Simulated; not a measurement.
# Ru2F6, PBE with spin-orbit coupling: a self-consistent calculation at fixed positions

Program: an electronic-structure code (development build), plane waves with its own PAW datasets. The cell is a crystal's, with a point defect. It was generated, and needn't be a real material.

## Input

Lengths are in Å, energies in eV and positions fractional. Keys for the starting density, mixing and convergence are left out.

```yaml
crystal:
  lattice:
    - [2.325576, -1.619588, -4.214813]
    - [0.016517, 2.841852, -4.221847]
    - [3.164955, 1.627415, 4.198384]
  atoms:
    - { symbol: Ru, position: [0.99883, 0.992182, 0.97562], spin: 2, spin_axis: [0.57505, 0.29569, 0.76282] }
    - { symbol: F, position: [0.499919, 0.482432, 0.47652] }
    - { symbol: F, position: [0.889863, 0.599464, 0.737912] }
    - { symbol: F, position: [0.244334, 0.87023, 0.748921] }
    - { symbol: F, position: [0.609384, 0.279885, 0.750827] }
    - { symbol: F, position: [0.157525, 0.38572, 0.271356] }
    - { symbol: Ru, position: [0.754815, 0.040947, 0.269271], spin: 2, spin_axis: [0.57505, 0.29569, 0.76282] }
    - { symbol: F, position: [0.427624, 0.754011, 0.24412] }
kpoints:
  mp_grid: { grid: [4, 4, 4], shift: [0.5, 0.0, 0.0] }
magnetization:
  noncollinear: true
  spin_orbit: true
scf:
  occupations: { method: fermi_dirac }
hamiltonian:
  pseudopotentials: { kind: paw_fr }
  xc: pbe
basis:
  ecutwfc: 420
```

## Result

- Free energy: -16598.7229 eV per cell, -2074.8404 eV per atom (its zero depends on the PAW datasets)
- Energy extrapolated to zero smearing: -16598.6350 eV per cell
- Valence electrons: 74
- k-points at the start of the run: 64
- Spin: spinor wavefunctions
- Total spin moment of the cell: about (1.6, -0.4, 1.5) μB

Electrons near each atom are the smooth valence density's integral over a sphere (radii in Å: Ru 1.40, F 0.96). The spheres may overlap, only waves up to 11 Å⁻¹ are summed, and the values aren't ionic charges. The spin moments are the program's own, under a smooth weight round each atom that overlaps its neighbours', so an atom can show some of a neighbour's spin and they needn't add up to the total.

| Atom | Electrons | Spin moment (x, y, z), μB |
|---|---|---|
| Ru 1 | 15.38 | 0.05, 0.70, 0.02 |
| F 2 | 6.61 | 0.25, -0.19, 0.21 |
| F 3 | 6.61 | 0.04, 0.10, 0.03 |
| F 4 | 6.70 | 0.01, 0.08, 0.01 |
| F 5 | 6.63 | 0.02, 0.09, 0.01 |
| F 6 | 6.62 | 0.09, -0.02, 0.07 |
| Ru 7 | 14.62 | 1.05, -0.99, 1.00 |
| F 8 | 6.61 | 0.02, 0.05, 0.02 |

Long-wave Fourier components of the smooth valence density, as its integral over the cell times exp(-iG·r), in electrons:

| h k l | d, Å | Re | Im |
|---|---|---|---|
| 0 0 1 | 4.651 | 3.53 | -5.06 |
| 1 1 -1 | 4.213 | -1.06 | -5.61 |
| 0 1 0 | 4.171 | 10.7 | 0.95 |
| 1 0 0 | 4.167 | 4.09 | 5.79 |
| 1 1 0 | 3.735 | 19.9 | 7.61 |
| 0 1 -1 | 3.707 | 19.2 | 7.65 |
| 1 0 -1 | 3.696 | 13.8 | -5.24 |
| 1 1 -2 | 2.737 | 13.5 | -7.14 |
| 1 0 1 | 2.727 | 13.5 | 3.09 |
| 0 1 1 | 2.725 | 11.0 | -2.71 |
| 1 2 -1 | 2.544 | -5.71 | 0.94 |
| 2 1 -1 | 2.539 | -3.47 | -2.70 |
| 1 -1 0 | 2.512 | 2.32 | 3.78 |
| 1 1 1 | 2.361 | 8.15 | 1.97 |

This state isn't known to be the ground state.
